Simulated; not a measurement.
# CeYbO2, LDA +U with spin-orbit coupling: a self-consistent calculation at fixed positions

Program: an electronic-structure code (development build), plane waves with its own PAW datasets. The cell is a known structure type with other elements put in, at an estimated volume. It was generated, and needn't be a real material.

## Input

Lengths are in Å, energies in eV and positions fractional. Keys for the starting density, mixing and convergence are left out.

```yaml
crystal:
  lattice:
    - [3.606507, 0.0, 0.0]
    - [-1.803254, 3.123329, 0.0]
    - [-1.803254, 1.041106, 6.493563]
  atoms:
    - { symbol: Ce, position: [0.0, 0.0, 0.0], spin: 1, spin_axis: [-0.26444, 0.15267, 0.95224] }
    - { symbol: Yb, position: [0.5, 0.5, 0.5], spin: 1, spin_axis: [-0.26444, 0.15267, 0.95224] }
    - { symbol: O, position: [0.1091, 0.8909, 0.3273] }
    - { symbol: O, position: [0.8909, 0.1091, 0.6727] }
kpoints:
  mp_grid: { grid: [6, 6, 3], shift: [0.5, 0.5, 0.5] }
magnetization:
  noncollinear: true
  spin_orbit: true
scf:
  occupations: { method: fermi_dirac }
hamiltonian:
  pseudopotentials: { kind: paw_fr }
  xc: lda
  hubbard:
    projectors: all-electron-ortho-atomic
    sites:
      - { species: Ce, l: f, u: 6.27, j: 0.77 }
      - { species: Yb, l: f, u: 3.35, j: 0.56 }
basis:
  ecutwfc: 420
```

## Result

- Free energy: -21094.1696 eV per cell, -5273.5424 eV per atom (its zero depends on the PAW datasets)
- Energy extrapolated to zero smearing: -21094.1291 eV per cell
- Valence electrons: 48
- k-points at the start of the run: 54
- Spin: spinor wavefunctions
- Total spin moment of the cell: about (0.0, 0.0, 0.0) μB

Electrons near each atom are the smooth valence density's integral over a sphere (radii in Å: Ce 1.40, Yb 1.40, O 0.95). The spheres may overlap, only waves up to 11 Å⁻¹ are summed, and the values aren't ionic charges. The spin moments are the program's own, under a smooth weight round each atom that overlaps its neighbours', so an atom can show some of a neighbour's spin and they needn't add up to the total.

| Atom | Electrons | Spin moment (x, y, z), μB |
|---|---|---|
| Ce 1 | 9.64 | 0.00, 0.00, -0.05 |
| Yb 2 | 22.07 | 0.00, 0.00, 0.02 |
| O 3 | 5.69 | 0.00, 0.00, -0.01 |
| O 4 | 5.69 | 0.00, 0.00, -0.01 |

Eigenvalues of the Hubbard occupation matrices (spin and orbital together):

- Ce 1 4f: 0.00 0.00 0.00 0.00 0.00 0.00 0.00 0.02 0.02 0.02 0.02 0.05 0.06 0.99
- Yb 2 4f: 0.45 0.99 1.00 1.00 1.00 1.00 1.00 1.00 1.00 1.00 1.00 1.00 1.00 1.00

Long-wave Fourier components of the smooth valence density, as its integral over the cell times exp(-iG·r), in electrons:

| h k l | d, Å | Re | Im |
|---|---|---|---|
| 0 0 1 | 6.494 | -17.5 | 0.00 |
| 0 0 2 | 3.247 | 17.1 | 0.00 |
| 0 1 0 | 3.084 | -4.67 | 0.00 |
| 1 -1 -1 | 3.084 | -4.65 | 0.00 |
| 1 0 0 | 3.084 | -4.67 | 0.00 |
| 0 1 1 | 2.974 | 22.7 | 0.00 |
| 1 -1 0 | 2.974 | 22.7 | 0.00 |
| 1 0 -1 | 2.974 | 22.7 | 0.00 |
| 0 1 -1 | 2.629 | 11.1 | 0.00 |
| 1 -1 -2 | 2.629 | 11.1 | 0.00 |
| 1 0 1 | 2.629 | 11.1 | 0.00 |
| 1 -1 1 | 2.437 | -18.6 | 0.00 |
| 1 0 -2 | 2.437 | -18.6 | 0.00 |
| 0 1 2 | 2.437 | -18.6 | 0.00 |

This state isn't known to be the ground state. An open f shell has many self-consistent states, and a run often ends in a higher one.
